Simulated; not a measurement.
# Ca2I2F10, r2SCAN: a self-consistent calculation at fixed positions

Program: an electronic-structure code (development build), plane waves with its own PAW datasets. The cell is a known structure type with other elements put in, at an estimated volume, with no exact symmetry. It was generated, and needn't be a real material.

## Input

Lengths are in Å, energies in eV and positions fractional. Keys for the starting density, mixing and convergence are left out.

```yaml
crystal:
  lattice:
    - [4.83651725, 3.49719247, 0.04105832]
    - [4.80949033, -3.45991891, 0.00561701]
    - [3.40826932, -0.02404964, -7.23528361]
  atoms:
    - { symbol: Ca, position: [0.539773, 0.468497, 0.742831] }
    - { symbol: Ca, position: [0.458585, 0.538469, 0.246813] }
    - { symbol: I, position: [0.98879, 0.012635, 0.002093] }
    - { symbol: I, position: [0.995614, 0.005009, 0.495106] }
    - { symbol: F, position: [0.94272, 0.058352, 0.754804] }
    - { symbol: F, position: [0.056655, 0.943393, 0.254985] }
    - { symbol: F, position: [0.737412, 0.285143, 0.031601] }
    - { symbol: F, position: [0.713897, 0.261598, 0.466444] }
    - { symbol: F, position: [0.267074, 0.698608, 0.979711] }
    - { symbol: F, position: [0.286971, 0.737641, 0.522385] }
    - { symbol: F, position: [0.758964, 0.792017, 0.118753] }
    - { symbol: F, position: [0.2094, 0.249614, 0.386259] }
    - { symbol: F, position: [0.237133, 0.199032, 0.891508] }
    - { symbol: F, position: [0.807882, 0.759569, 0.610513] }
kpoints:
  mp_grid: { grid: [4, 4, 3], shift: [0.0, 0.0, 0.5] }
magnetization:
  spin_polarized: false
scf:
  occupations: { method: cold, width: 0.0129 }
  lower_state_search: "off"
hamiltonian:
  pseudopotentials: { kind: paw }
  xc: r2scan
basis:
  ecutwfc: 500
```

## Result

- Free energy: -26788.2902 eV per cell, -1913.4493 eV per atom (its zero depends on the PAW datasets)
- Energy extrapolated to zero smearing: -26788.2899 eV per cell
- Valence electrons: 124
- k-points at the start of the run: 26
- Spin: not polarised

Electrons near each atom are the smooth valence density's integral over a sphere (radii in Å: Ca 1.40, I 1.40, F 0.96). The spheres may overlap, only waves up to 11 Å⁻¹ are summed, and the values aren't ionic charges.

| Atom | Electrons |
|---|---|
| Ca 1 | 8.26 |
| Ca 2 | 8.29 |
| I 3 | 15.94 |
| I 4 | 15.94 |
| F 5 | 6.83 |
| F 6 | 6.86 |
| F 7 | 6.84 |
| F 8 | 6.82 |
| F 9 | 6.75 |
| F 10 | 6.79 |
| F 11 | 6.77 |
| F 12 | 6.77 |
| F 13 | 6.79 |
| F 14 | 6.80 |

Long-wave Fourier components of the smooth valence density, as its integral over the cell times exp(-iG·r), in electrons:

| h k l | d, Å | Re | Im |
|---|---|---|---|
| 0 0 1 | 7.251 | -0.24 | -2.08 |
| 1 0 0 | 5.475 | 25.5 | 0.99 |
| 0 1 0 | 5.415 | 24.3 | -1.29 |
| 0 1 1 | 5.037 | 3.37 | -1.23 |
| 1 0 1 | 5.033 | -3.93 | 0.40 |
| 1 1 1 | 4.729 | 0.67 | -1.46 |
| 1 1 0 | 4.373 | 53.1 | 0.53 |
| 1 0 -1 | 3.914 | 2.67 | 0.33 |
| 0 1 -1 | 3.868 | -2.70 | -0.72 |
| 1 1 2 | 3.648 | 23.7 | 0.56 |
| 0 0 2 | 3.626 | 24.1 | 0.22 |
| 1 -1 0 | 3.478 | 42.7 | 3.02 |
| 0 1 2 | 3.476 | 42.7 | 0.32 |
| 1 0 2 | 3.458 | 42.4 | 1.15 |

This state isn't known to be the ground state.
